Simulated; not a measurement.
# NiLu, a composed functional: a self-consistent calculation at fixed positions

Program: an electronic-structure code (development build), plane waves with its own PAW datasets. The cell is a known structure type with other elements put in, at an estimated volume. It was generated, and needn't be a real material.

## Input

Lengths are in Å, energies in eV and positions fractional. Keys for the starting density, mixing and convergence are left out.

```yaml
crystal:
  lattice:
    - [3.403203, 0.0, 0.0]
    - [0.0, 3.403203, 0.0]
    - [0.0, 0.0, 3.403203]
  atoms:
    - { symbol: Ni, position: [0.0, 0.0, 0.0] }
    - { symbol: Lu, position: [0.5, 0.5, 0.5] }
kpoints:
  mp_grid: { grid: [5, 5, 5], shift: [0.5, 0.5, 0.5] }
magnetization:
  spin_polarized: false
scf:
  occupations: { method: fermi_dirac, width: 0.014 }
  lower_state_search: "off"
hamiltonian:
  pseudopotentials: { kind: paw }
  xc: { exchange: { slater: 0.87, rpbe: 0.13 }, correlation: pbe }
basis:
  ecutwfc: 420
```

## Result

- Free energy: -20210.3800 eV per cell, -10105.1900 eV per atom (its zero depends on the PAW datasets)
- Energy extrapolated to zero smearing: -20210.3798 eV per cell
- Valence electrons: 43
- k-points at the start of the run: 10
- Spin: not polarised

Electrons near each atom are the smooth valence density's integral over a sphere (radii in Å: Ni 1.38, Lu 1.40). The spheres may overlap, only waves up to 11 Å⁻¹ are summed, and the values aren't ionic charges.

| Atom | Electrons |
|---|---|
| Ni 1 | 17.42 |
| Lu 2 | 22.82 |

Long-wave Fourier components of the smooth valence density, as the integral over the cell of the density times exp(-iG·r), in electrons:

| h k l | d, Å | Re | Im |
|---|---|---|---|
| 0 0 1 | 3.403 | -3.95 | 0.00 |
| 0 1 0 | 3.403 | -3.95 | 0.00 |
| 1 0 0 | 3.403 | -3.95 | 0.00 |
| 0 1 1 | 2.406 | 26.7 | 0.00 |
| 0 1 -1 | 2.406 | 26.7 | 0.00 |
| 1 0 1 | 2.406 | 26.7 | 0.00 |
| 1 0 -1 | 2.406 | 26.7 | 0.00 |
| 1 1 0 | 2.406 | 26.7 | 0.00 |
| 1 -1 0 | 2.406 | 26.7 | 0.00 |
| 1 1 1 | 1.965 | -2.13 | 0.00 |
| 1 1 -1 | 1.965 | -2.13 | 0.00 |
| 1 -1 1 | 1.965 | -2.13 | 0.00 |
| 1 -1 -1 | 1.965 | -2.13 | 0.00 |
| 0 0 2 | 1.702 | 19.4 | 0.00 |

This state isn't known to be the ground state. Spin polarisation was switched off, and a magnetic state may lie much lower.
